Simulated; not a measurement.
# Ho2P2O8, r2SCAN: a self-consistent calculation at fixed positions

Program: an electronic-structure code (development build), plane waves with its own PAW datasets. The cell matches entry 9001657 of the Crystallography Open Database, at 0.995 times its volume per atom.

## Input

Lengths are in Å, energies in eV and positions fractional. Keys for the starting density, mixing and convergence are left out.

```yaml
crystal:
  lattice:
    - [-3.433335, 3.433335, 3.004149]
    - [3.433335, -3.433335, 3.004149]
    - [3.433335, 3.433335, -3.004149]
  atoms:
    - { symbol: Ho, position: [0.875, 0.125, 0.75] }
    - { symbol: Ho, position: [0.125, 0.875, 0.25] }
    - { symbol: P, position: [0.625, 0.375, 0.25] }
    - { symbol: P, position: [0.375, 0.625, 0.75] }
    - { symbol: O, position: [0.2922, 0.2165, 0.0757] }
    - { symbol: O, position: [0.2165, 0.6408, 0.9243] }
    - { symbol: O, position: [0.6408, 0.2165, 0.4243] }
    - { symbol: O, position: [0.2165, 0.2922, 0.5757] }
    - { symbol: O, position: [0.7078, 0.7835, 0.9243] }
    - { symbol: O, position: [0.7835, 0.7078, 0.4243] }
    - { symbol: O, position: [0.3592, 0.7835, 0.5757] }
    - { symbol: O, position: [0.7835, 0.3592, 0.0757] }
kpoints:
  mp_grid: { grid: [4, 4, 4], shift: [0.0, 0.0, 0.0] }
magnetization:
  spin_polarized: false
scf:
  occupations: { method: fermi_dirac }
  lower_state_search: standard
hamiltonian:
  pseudopotentials: { kind: paw }
  xc: r2scan
total_charge: -1
basis:
  ecutwfc: 500
```

## Result

- Free energy: -28729.2540 eV per cell, -2394.1045 eV per atom (its zero depends on the PAW datasets)
- Energy extrapolated to zero smearing: -28728.8539 eV per cell
- Valence electrons: 101
- k-points at the start of the run: 36 (the crystal's symmetry wasn't imposed)
- Spin: not polarised

Electrons near each atom are the smooth valence density's integral over a sphere (radii in Å: Ho 1.40, P 1.39, O 0.95). The spheres may overlap, only waves up to 11 Å⁻¹ are summed, and the values aren't ionic charges.

| Atom | Electrons |
|---|---|
| Ho 1 | 19.11 |
| Ho 2 | 19.11 |
| P 3 | 10.09 |
| P 4 | 10.09 |
| O 5 | 6.00 |
| O 6 | 6.00 |
| O 7 | 6.00 |
| O 8 | 6.00 |
| O 9 | 6.00 |
| O 10 | 6.00 |
| O 11 | 6.00 |
| O 12 | 6.00 |

Long-wave Fourier components of the smooth valence density, as its integral over the cell times exp(-iG·r), in electrons:

| h k l | d, Å | Re | Im |
|---|---|---|---|
| 0 1 0 | 4.522 | 14.5 | 0.00 |
| 1 0 -1 | 4.522 | 14.5 | 0.00 |
| 0 1 -1 | 4.522 | -14.5 | 0.00 |
| 1 0 0 | 4.522 | 14.5 | 0.00 |
| 1 -1 -1 | 3.433 | 41.6 | 0.00 |
| 1 -1 1 | 3.433 | -41.6 | 0.00 |
| 0 1 1 | 2.734 | 6.63 | 0.00 |
| 1 -2 0 | 2.734 | -6.64 | 0.00 |
| 1 -2 1 | 2.734 | -6.64 | 0.00 |
| 2 -1 0 | 2.734 | -6.64 | 0.00 |
| 2 -1 -1 | 2.734 | 6.65 | 0.00 |
| 0 1 -2 | 2.734 | -6.63 | 0.00 |
| 1 0 1 | 2.734 | -6.65 | 0.00 |
| 1 0 -2 | 2.734 | -6.65 | 0.00 |

This state isn't known to be the ground state.
